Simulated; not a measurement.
# Co4Rh4As4, a composed functional: a self-consistent calculation at fixed positions

Program: an electronic-structure code (development build), plane waves with its own PAW datasets. The cell is strained, with displaced atoms. It was generated, and needn't be a real material.

## Input

Lengths are in Å, energies in eV and positions fractional. Keys for the starting density, mixing and convergence are left out.

```yaml
crystal:
  lattice:
    - [5.997458, -0.042325, -0.03942]
    - [-0.026791, 3.78356, -0.001702]
    - [-0.04682, -0.003194, 7.115235]
  atoms:
    - { symbol: Co, position: [0.861684, 0.231741, 0.052786] }
    - { symbol: Co, position: [0.619357, 0.751281, 0.559087] }
    - { symbol: Co, position: [0.34604, 0.258382, 0.439648] }
    - { symbol: Co, position: [0.140678, 0.752955, 0.945923] }
    - { symbol: Rh, position: [0.96667, 0.217694, 0.667531] }
    - { symbol: Rh, position: [0.533537, 0.723119, 0.187447] }
    - { symbol: Rh, position: [0.456033, 0.229809, 0.816374] }
    - { symbol: Rh, position: [0.032235, 0.706107, 0.336255] }
    - { symbol: As, position: [0.243403, 0.241753, 0.125013] }
    - { symbol: As, position: [0.256484, 0.748428, 0.626823] }
    - { symbol: As, position: [0.754039, 0.24593, 0.369359] }
    - { symbol: As, position: [0.750936, 0.726554, 0.865433] }
kpoints:
  mp_grid: { grid: [3, 5, 3], shift: [0.0, 0.0, 0.0] }
magnetization:
  spin_polarized: false
scf:
  occupations: { method: fermi_dirac }
  lower_state_search: "off"
hamiltonian:
  pseudopotentials: { kind: paw }
  xc:
    exchange: { pbe: { weight: 1.0, kappa: 0.531, mu: 0.234 } }
    correlation: lda
basis:
  ecutwfc: 420
```

## Result

- Free energy: -66022.0397 eV per cell, -5501.8366 eV per atom (its zero depends on the PAW datasets)
- Energy extrapolated to zero smearing: -66021.8475 eV per cell
- Valence electrons: 196
- k-points at the start of the run: 23
- Spin: not polarised

Electrons near each atom are the smooth valence density's integral over a sphere (radii in Å: Co 1.39, Rh 1.40, As 1.40). The spheres may overlap, only waves up to 11 Å⁻¹ are summed, and the values aren't ionic charges.

| Atom | Electrons |
|---|---|
| Co 1 | 17.01 |
| Co 2 | 17.13 |
| Co 3 | 17.08 |
| Co 4 | 17.02 |
| Rh 5 | 16.35 |
| Rh 6 | 16.30 |
| Rh 7 | 16.35 |
| Rh 8 | 16.40 |
| As 9 | 14.57 |
| As 10 | 14.71 |
| As 11 | 14.57 |
| As 12 | 14.47 |

Long-wave Fourier components of the smooth valence density, as its integral over the cell times exp(-iG·r), in electrons:

| h k l | d, Å | Re | Im |
|---|---|---|---|
| 0 0 1 | 7.115 | -3.17 | 0.38 |
| 1 0 0 | 5.997 | 0.39 | -3.21 |
| 1 0 -1 | 4.615 | 11.7 | 2.33 |
| 1 0 1 | 4.556 | 12.6 | -0.14 |
| 0 1 0 | 3.783 | -1.09 | -0.29 |
| 0 0 2 | 3.557 | 10.4 | 0.90 |
| 0 1 -1 | 3.342 | 10.6 | -7.17 |
| 0 1 1 | 3.339 | -6.99 | 4.86 |
| 1 -1 0 | 3.220 | 1.58 | 3.83 |
| 1 1 0 | 3.179 | 0.74 | -3.41 |
| 1 0 -2 | 3.077 | 12.3 | -4.40 |
| 1 0 2 | 3.042 | -2.59 | -0.97 |
| 2 0 0 | 2.998 | -9.51 | 1.28 |
| 1 -1 -1 | 2.941 | -5.41 | -5.38 |

This state isn't known to be the ground state.
